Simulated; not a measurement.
# Hg3Tl, PBE: a self-consistent calculation at fixed positions

Program: an electronic-structure code (development build), plane waves with its own PAW datasets. The cell matches entry 1523185 of the Crystallography Open Database, at 0.990 times its volume per atom.

## Input

Lengths are in Å, energies in eV and positions fractional. Keys for the starting density, mixing and convergence are left out.

```yaml
crystal:
  lattice:
    - [4.609037, 0.0, 0.0]
    - [0.0, 4.609037, 0.0]
    - [0.0, 0.0, 4.609037]
  atoms:
    - { symbol: Hg, position: [0.0, 0.5, 0.5] }
    - { symbol: Hg, position: [0.5, 0.0, 0.5] }
    - { symbol: Hg, position: [0.5, 0.5, 0.0] }
    - { symbol: Tl, position: [0.0, 0.0, 0.0] }
kpoints:
  mp_grid: { grid: [4, 4, 4], shift: [0.0, 0.0, 0.0] }
magnetization:
  spin_polarized: false
scf:
  occupations: { method: fermi_dirac }
  lower_state_search: "off"
hamiltonian:
  pseudopotentials: { kind: paw }
  xc: pbe
basis:
  ecutwfc: 420
```

## Result

- Free energy: -52884.2829 eV per cell, -13221.0707 eV per atom (its zero depends on the PAW datasets)
- Energy extrapolated to zero smearing: -52884.2510 eV per cell
- Valence electrons: 73
- k-points at the start of the run: 10
- Spin: not polarised

Electrons near each atom are the smooth valence density's integral over a sphere (radii in Å: Hg 1.40, Tl 1.40). The spheres may overlap, only waves up to 11 Å⁻¹ are summed, and the values aren't ionic charges.

| Atom | Electrons |
|---|---|
| Hg 1 | 18.54 |
| Hg 2 | 18.54 |
| Hg 3 | 18.54 |
| Tl 4 | 11.26 |

Long-wave Fourier components of the smooth valence density, as its integral over the cell times exp(-iG·r), in electrons:

| h k l | d, Å | Re | Im |
|---|---|---|---|
| 0 0 1 | 4.609 | -6.50 | 0.00 |
| 0 1 0 | 4.609 | -6.50 | 0.00 |
| 1 0 0 | 4.609 | -6.50 | 0.00 |
| 0 1 1 | 3.259 | -5.83 | 0.00 |
| 0 1 -1 | 3.259 | -5.83 | 0.00 |
| 1 0 1 | 3.259 | -5.83 | 0.00 |
| 1 0 -1 | 3.259 | -5.83 | 0.00 |
| 1 1 0 | 3.259 | -5.83 | 0.00 |
| 1 -1 0 | 3.259 | -5.83 | 0.00 |
| 1 1 1 | 2.661 | 39.6 | 0.00 |
| 1 1 -1 | 2.661 | 39.6 | 0.00 |
| 1 -1 1 | 2.661 | 39.6 | 0.00 |
| 1 -1 -1 | 2.661 | 39.6 | 0.00 |
| 0 0 2 | 2.304 | 33.4 | 0.00 |

This state isn't known to be the ground state.
